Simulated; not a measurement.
# B2Ru3Er, LDA: a self-consistent calculation at fixed positions

Program: an electronic-structure code (development build), plane waves with its own PAW datasets. The cell is disordered. It was generated, and needn't be a real material.

## Input

Lengths are in Å, energies in eV and positions fractional. Keys for the starting density, mixing and convergence are left out.

```yaml
crystal:
  lattice:
    - [5.171638, 0.347498, -0.55909]
    - [0.81804, 3.991323, -1.073794]
    - [0.340092, -0.729081, 4.480475]
  atoms:
    - { symbol: B, position: [0.277323, 0.105241, 0.862739] }
    - { symbol: B, position: [0.921722, 0.203151, 0.80073] }
    - { symbol: Ru, position: [0.27945, 0.650076, 0.181837] }
    - { symbol: Ru, position: [0.002096, 0.300275, 0.303997] }
    - { symbol: Ru, position: [0.853646, 0.763877, 0.888737] }
    - { symbol: Er, position: [0.539216, 0.178476, 0.473327] }
kpoints:
  mp_grid: { grid: [4, 5, 4], shift: [0.5, 0.5, 0.0] }
magnetization:
  spin_polarized: false
scf:
  occupations: { method: fermi_dirac }
  lower_state_search: "off"
hamiltonian:
  pseudopotentials: { kind: paw }
  xc: lda
basis:
  ecutwfc: 420
```

## Result

- Free energy: -29432.8528 eV per cell, -4905.4755 eV per atom (its zero depends on the PAW datasets)
- Energy extrapolated to zero smearing: -29432.5627 eV per cell
- Valence electrons: 76
- k-points at the start of the run: 40
- Spin: not polarised

Electrons near each atom are the smooth valence density's integral over a sphere (radii in Å: B 1.15, Ru 1.40, Er 1.40). The spheres may overlap, only waves up to 11 Å⁻¹ are summed, and the values aren't ionic charges.

| Atom | Electrons |
|---|---|
| B 1 | 2.72 |
| B 2 | 3.00 |
| Ru 3 | 15.23 |
| Ru 4 | 15.41 |
| Ru 5 | 15.29 |
| Er 6 | 20.31 |

Long-wave Fourier components of the smooth valence density, as its integral over the cell times exp(-iG·r), in electrons:

| h k l | d, Å | Re | Im |
|---|---|---|---|
| 1 0 0 | 4.985 | 2.37 | 0.73 |
| 0 0 1 | 4.183 | -4.85 | -14.2 |
| 0 1 0 | 3.717 | -0.14 | -7.95 |
| 0 1 -1 | 3.557 | 2.18 | 18.6 |
| 1 1 0 | 3.506 | -4.99 | 15.1 |
| 1 0 1 | 3.333 | 1.80 | -2.79 |
| 1 1 -1 | 3.238 | 7.16 | 4.17 |
| 1 0 -1 | 3.090 | 28.0 | -1.76 |
| 1 -1 1 | 2.643 | 26.7 | 20.1 |
| 1 -1 0 | 2.636 | -9.40 | -0.40 |
| 2 0 0 | 2.493 | 9.18 | 5.37 |
| 2 1 0 | 2.420 | -8.12 | -27.7 |
| 0 1 1 | 2.357 | -11.9 | 26.8 |
| 1 1 1 | 2.346 | -2.37 | -11.5 |

This state isn't known to be the ground state.
